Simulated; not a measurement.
# H2Sb2Se4Br2, PBEsol: a self-consistent calculation at fixed positions

Program: an electronic-structure code (development build), plane waves with its own PAW datasets. The cell is a known structure type with other elements put in, at an estimated volume. It was generated, and needn't be a real material.

## Input

Lengths are in Å, energies in eV and positions fractional. Keys for the starting density, mixing and convergence are left out.

```yaml
crystal:
  lattice:
    - [0.0, 3.885377, 0.0]
    - [6.391212, -1.942688, 0.0]
    - [0.168778, 0.0, -9.669341]
  atoms:
    - { symbol: H, position: [0.0, 0.0, 0.5] }
    - { symbol: Sb, position: [0.291, 0.582, 0.8094] }
    - { symbol: Sb, position: [0.709, 0.418, 0.1906] }
    - { symbol: Se, position: [0.924, 0.848, 0.757] }
    - { symbol: Se, position: [0.076, 0.152, 0.243] }
    - { symbol: Br, position: [0.366, 0.732, 0.4299] }
    - { symbol: Br, position: [0.634, 0.268, 0.5701] }
    - { symbol: Se, position: [0.36, 0.72, 0.04884] }
    - { symbol: Se, position: [0.64, 0.28, 0.95116] }
    - { symbol: H, position: [0.0, 0.0, 0.0] }
kpoints:
  mp_grid: { grid: [5, 3, 2], shift: [0.0, 0.0, 0.0] }
magnetization:
  spin_polarized: false
scf:
  occupations: { method: fermi_dirac }
  lower_state_search: "off"
hamiltonian:
  pseudopotentials: { kind: paw }
  xc: pbesol
basis:
  ecutwfc: 420
```

## Result

- Free energy: -40013.7045 eV per cell, -4001.3704 eV per atom (its zero depends on the PAW datasets)
- Energy extrapolated to zero smearing: -40013.5786 eV per cell
- Valence electrons: 110
- k-points at the start of the run: 16
- Spin: not polarised

Electrons near each atom are the smooth valence density's integral over a sphere (radii in Å: H 0.66, Sb 1.40, Se 1.40, Br 1.40). The spheres may overlap, only waves up to 11 Å⁻¹ are summed, and the values aren't ionic charges.

| Atom | Electrons |
|---|---|
| H 1 | 0.33 |
| Sb 2 | 13.04 |
| Sb 3 | 13.04 |
| Se 4 | 14.85 |
| Se 5 | 14.85 |
| Br 6 | 5.89 |
| Br 7 | 5.89 |
| Se 8 | 14.91 |
| Se 9 | 14.91 |
| H 10 | 0.37 |

Long-wave Fourier components of the smooth valence density, as its integral over the cell times exp(-iG·r), in electrons:

| h k l | d, Å | Re | Im |
|---|---|---|---|
| 0 0 1 | 9.669 | 29.0 | 0.00 |
| 0 1 0 | 6.390 | -10.8 | 0.00 |
| 0 1 1 | 5.375 | -31.9 | 0.00 |
| 0 1 -1 | 5.289 | 10.1 | 0.00 |
| 0 0 2 | 4.835 | -13.9 | 0.00 |
| 0 1 2 | 3.888 | -5.11 | 0.00 |
| 0 1 -2 | 3.824 | -2.98 | 0.00 |
| 1 0 0 | 3.717 | -3.04 | 0.00 |
| 1 -1 0 | 3.717 | -3.04 | 0.00 |
| 1 -1 -1 | 3.476 | -11.8 | 0.00 |
| 1 0 1 | 3.476 | -11.8 | 0.00 |
| 1 0 -1 | 3.464 | -9.87 | 0.00 |
| 1 -1 1 | 3.464 | -9.87 | 0.00 |
| 0 0 3 | 3.223 | -7.51 | 0.00 |

This state isn't known to be the ground state.
